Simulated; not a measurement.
# Co4Rh4As4, r2SCAN with spin-orbit coupling: a self-consistent calculation at fixed positions

Program: an electronic-structure code (development build), plane waves with its own PAW datasets. The cell is strained, with displaced atoms. It was generated, and needn't be a real material.

## Input

Lengths are in Å, energies in eV and positions fractional. Keys for the starting density, mixing and convergence are left out.

```yaml
crystal:
  lattice:
    - [5.832077, -0.006089, -0.01184]
    - [-0.003854, 3.644628, 0.002618]
    - [-0.014063, 0.004912, 7.051342]
  atoms:
    - { symbol: Co, position: [0.849833, 0.233525, 0.064093] }
    - { symbol: Co, position: [0.646539, 0.732718, 0.573527] }
    - { symbol: Co, position: [0.376746, 0.240074, 0.438979] }
    - { symbol: Co, position: [0.167576, 0.775039, 0.939519] }
    - { symbol: Rh, position: [0.963091, 0.23479, 0.690213] }
    - { symbol: Rh, position: [0.533274, 0.765045, 0.191112] }
    - { symbol: Rh, position: [0.461604, 0.246272, 0.805937] }
    - { symbol: Rh, position: [0.013948, 0.773143, 0.303882] }
    - { symbol: As, position: [0.256988, 0.299363, 0.119912] }
    - { symbol: As, position: [0.262971, 0.721373, 0.621778] }
    - { symbol: As, position: [0.742377, 0.188785, 0.390449] }
    - { symbol: As, position: [0.745078, 0.785611, 0.85291] }
kpoints:
  mp_grid: { grid: [3, 5, 3], shift: [0.5, 0.0, 0.5] }
magnetization:
  noncollinear: true
  spin_orbit: true
scf:
  occupations: { method: fermi_dirac, width: 0.058 }
hamiltonian:
  pseudopotentials: { kind: paw_fr }
  xc: r2scan
basis:
  ecutwfc: 500
```

## Result

- Free energy: -65601.1474 eV per cell, -5466.7623 eV per atom (its zero depends on the PAW datasets)
- Energy extrapolated to zero smearing: -65601.0816 eV per cell
- Valence electrons: 196
- k-points at the start of the run: 23
- Spin: spinor wavefunctions, with every site's spin moment under 0.01 μB

Electrons near each atom are the smooth valence density's integral over a sphere (radii in Å: Co 1.39, Rh 1.40, As 1.40). The spheres may overlap, only waves up to 11 Å⁻¹ are summed, and the values aren't ionic charges.

| Atom | Electrons |
|---|---|
| Co 1 | 17.08 |
| Co 2 | 17.76 |
| Co 3 | 17.42 |
| Co 4 | 17.25 |
| Rh 5 | 16.54 |
| Rh 6 | 16.52 |
| Rh 7 | 16.65 |
| Rh 8 | 16.48 |
| As 9 | 14.78 |
| As 10 | 14.78 |
| As 11 | 15.09 |
| As 12 | 14.99 |

Long-wave Fourier components of the smooth valence density, as its integral over the cell times exp(-iG·r), in electrons:

| h k l | d, Å | Re | Im |
|---|---|---|---|
| 0 0 1 | 7.051 | -1.70 | 3.06 |
| 1 0 0 | 5.832 | -6.12 | 2.29 |
| 1 0 -1 | 4.503 | 14.2 | -3.49 |
| 1 0 1 | 4.485 | 14.3 | -6.37 |
| 0 1 0 | 3.645 | 8.71 | 0.64 |
| 0 0 2 | 3.526 | 1.20 | -3.49 |
| 0 1 1 | 3.240 | -5.99 | -1.74 |
| 0 1 -1 | 3.236 | 7.15 | 1.81 |
| 1 -1 0 | 3.094 | 2.87 | 8.89 |
| 1 1 0 | 3.088 | 4.03 | 9.13 |
| 1 0 -2 | 3.023 | 3.07 | -3.03 |
| 1 0 2 | 3.012 | -6.63 | -4.66 |
| 2 0 0 | 2.916 | -13.8 | 6.02 |
| 1 -1 -1 | 2.837 | -6.12 | 1.08 |

A later search on this cell and these settings reached a state 21 meV per atom lower, so the state above isn't the ground state.
